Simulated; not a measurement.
# Ir2B2O6, r2SCAN: a self-consistent calculation at fixed positions

Program: an electronic-structure code (development build), plane waves with its own PAW datasets. The cell is a known structure type with other elements put in, then strained and with its atoms displaced. It was generated, and needn't be a real material.

## Input

Lengths are in Å, energies in eV and positions fractional. Keys for the starting density, mixing and convergence are left out.

```yaml
crystal:
  lattice:
    - [4.696218, 0.081302, -0.109177]
    - [-2.277699, 4.012921, 0.114204]
    - [-0.160916, -2.630514, 4.749273]
  atoms:
    - { symbol: Ir, position: [0.976561, 0.020769, 0.998715] }
    - { symbol: Ir, position: [0.507911, 0.043335, 0.508968] }
    - { symbol: B, position: [0.236283, 0.482387, 0.716401] }
    - { symbol: B, position: [0.700417, 0.444231, 0.256493] }
    - { symbol: O, position: [0.531977, 0.484691, 0.734073] }
    - { symbol: O, position: [0.296965, 0.802327, 0.742814] }
    - { symbol: O, position: [0.933795, 0.182194, 0.781155] }
    - { symbol: O, position: [0.434203, 0.534258, 0.248925] }
    - { symbol: O, position: [0.764156, 0.219482, 0.264808] }
    - { symbol: O, position: [0.010056, 0.80119, 0.25959] }
kpoints:
  mp_grid: { grid: [5, 5, 4], shift: [0.0, 0.5, 0.5] }
magnetization:
  spin_polarized: false
scf:
  occupations: { method: fermi_dirac }
  lower_state_search: "off"
hamiltonian:
  pseudopotentials: { kind: paw }
  xc: r2scan
basis:
  ecutwfc: 500
```

## Result

- Free energy: -27616.1768 eV per cell, -2761.6177 eV per atom (its zero depends on the PAW datasets)
- Energy extrapolated to zero smearing: -27616.1703 eV per cell
- Valence electrons: 76
- k-points at the start of the run: 50
- Spin: not polarised

Electrons near each atom are the smooth valence density's integral over a sphere (radii in Å: Ir 1.40, B 1.15, O 0.95). The spheres may overlap, only waves up to 11 Å⁻¹ are summed, and the values aren't ionic charges.

| Atom | Electrons |
|---|---|
| Ir 1 | 16.86 |
| Ir 2 | 16.56 |
| B 3 | 4.86 |
| B 4 | 4.98 |
| O 5 | 6.02 |
| O 6 | 5.97 |
| O 7 | 6.09 |
| O 8 | 5.83 |
| O 9 | 6.14 |
| O 10 | 5.79 |

Long-wave Fourier components of the smooth valence density, as its integral over the cell times exp(-iG·r), in electrons:

| h k l | d, Å | Re | Im |
|---|---|---|---|
| 0 0 1 | 4.783 | -0.97 | 0.67 |
| 1 0 0 | 3.936 | -1.39 | 3.16 |
| 1 -1 0 | 3.908 | 0.18 | 3.48 |
| 0 1 -1 | 3.867 | 0.32 | -0.86 |
| 1 0 -1 | 3.616 | 16.7 | 4.07 |
| 0 1 0 | 3.575 | 15.8 | -4.49 |
| 1 -1 1 | 3.412 | 15.1 | 5.30 |
| 1 -1 -1 | 2.748 | 22.7 | 6.40 |
| 1 0 1 | 2.672 | 23.7 | -1.31 |
| 0 1 -2 | 2.645 | 19.9 | -4.97 |
| 0 0 2 | 2.392 | -8.09 | 0.45 |
| 1 0 -2 | 2.385 | 2.86 | -2.66 |
| 1 1 -1 | 2.377 | 6.24 | -2.91 |
| 0 1 1 | 2.377 | 1.56 | 1.63 |

This state isn't known to be the ground state.
